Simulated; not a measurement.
# Sr2Ni2O3, PBE +U: a self-consistent calculation at fixed positions

Program: an electronic-structure code (development build), plane waves with its own PAW datasets. The cell is a crystal's, with a point defect. It was generated, and needn't be a real material.

## Input

Lengths are in Å, energies in eV and positions fractional. Keys for the starting density, mixing and convergence are left out.

```yaml
crystal:
  lattice:
    - [3.566831, 0.008296, 0.007723]
    - [1.764462, -8.187924, -0.018267]
    - [-0.008443, -0.010589, -3.92877]
  atoms:
    - { symbol: Sr, position: [0.317674, 0.344168, 0.749637] }
    - { symbol: Sr, position: [0.644698, 0.65788, 0.26418] }
    - { symbol: Ni, position: [0.091441, 0.877817, 0.732944] }
    - { symbol: Ni, position: [0.899098, 0.097434, 0.203257] }
    - { symbol: O, position: [0.963855, 0.10212, 0.752044] }
    - { symbol: O, position: [0.091748, 0.894599, 0.212702] }
    - { symbol: O, position: [0.797831, 0.343533, 0.276617] }
kpoints:
  mp_grid: { grid: [5, 3, 5], shift: [0.0, 0.0, 0.0] }
magnetization:
  spin_polarized: true
scf:
  occupations: { method: fermi_dirac }
hamiltonian:
  pseudopotentials: { kind: paw }
  xc: pbe
  hubbard:
    projectors: all-electron-ortho-atomic
    sites: [{ species: Ni, l: d, u: 2.49, j: 0.51 }]
basis:
  ecutwfc: 420
```

## Result

- Free energy: -20469.3988 eV per cell, -2924.1998 eV per atom (its zero depends on the PAW datasets)
- Energy extrapolated to zero smearing: -20469.3617 eV per cell
- Valence electrons: 74
- k-points at the start of the run: 38
- Spin: collinear
- Total spin moment of the cell: about 0.4 μB

Electrons near each atom are the smooth valence density's integral over a sphere (radii in Å: Sr 1.40, Ni 1.38, O 0.95). The spheres may overlap, only waves up to 11 Å⁻¹ are summed, and the values aren't ionic charges. The spin moments are the program's own, from other spheres that don't overlap.

| Atom | Electrons | Spin moment, μB |
|---|---|---|
| Sr 1 | 8.08 | -0.01 |
| Sr 2 | 8.12 | -0.03 |
| Ni 3 | 18.04 | 0.65 |
| Ni 4 | 18.60 | -0.06 |
| O 5 | 5.72 | 0.04 |
| O 6 | 5.77 | 0.00 |
| O 7 | 5.61 | -0.01 |

Long-wave Fourier components of the smooth valence density, as its integral over the cell times exp(-iG·r), in electrons:

| h k l | d, Å | Re | Im |
|---|---|---|---|
| 0 1 0 | 8.192 | 22.9 | -2.62 |
| 0 2 0 | 4.096 | 1.33 | 5.93 |
| 0 0 1 | 3.929 | 2.57 | -4.17 |
| 0 1 1 | 3.550 | -3.12 | -0.67 |
| 0 1 -1 | 3.535 | 11.1 | -4.42 |
| 1 0 0 | 3.489 | 28.3 | 3.14 |
| 1 1 0 | 3.482 | 36.2 | -2.82 |
| 1 -1 0 | 2.993 | 16.4 | -1.37 |
| 1 2 0 | 2.980 | 28.7 | 3.29 |
| 0 2 1 | 2.843 | -18.7 | -6.46 |
| 0 2 -1 | 2.828 | 22.6 | -2.41 |
| 0 3 0 | 2.731 | -2.90 | -4.14 |
| 1 0 -1 | 2.615 | -18.8 | 0.37 |
| 1 1 -1 | 2.610 | 13.3 | 3.95 |

This state isn't known to be the ground state.
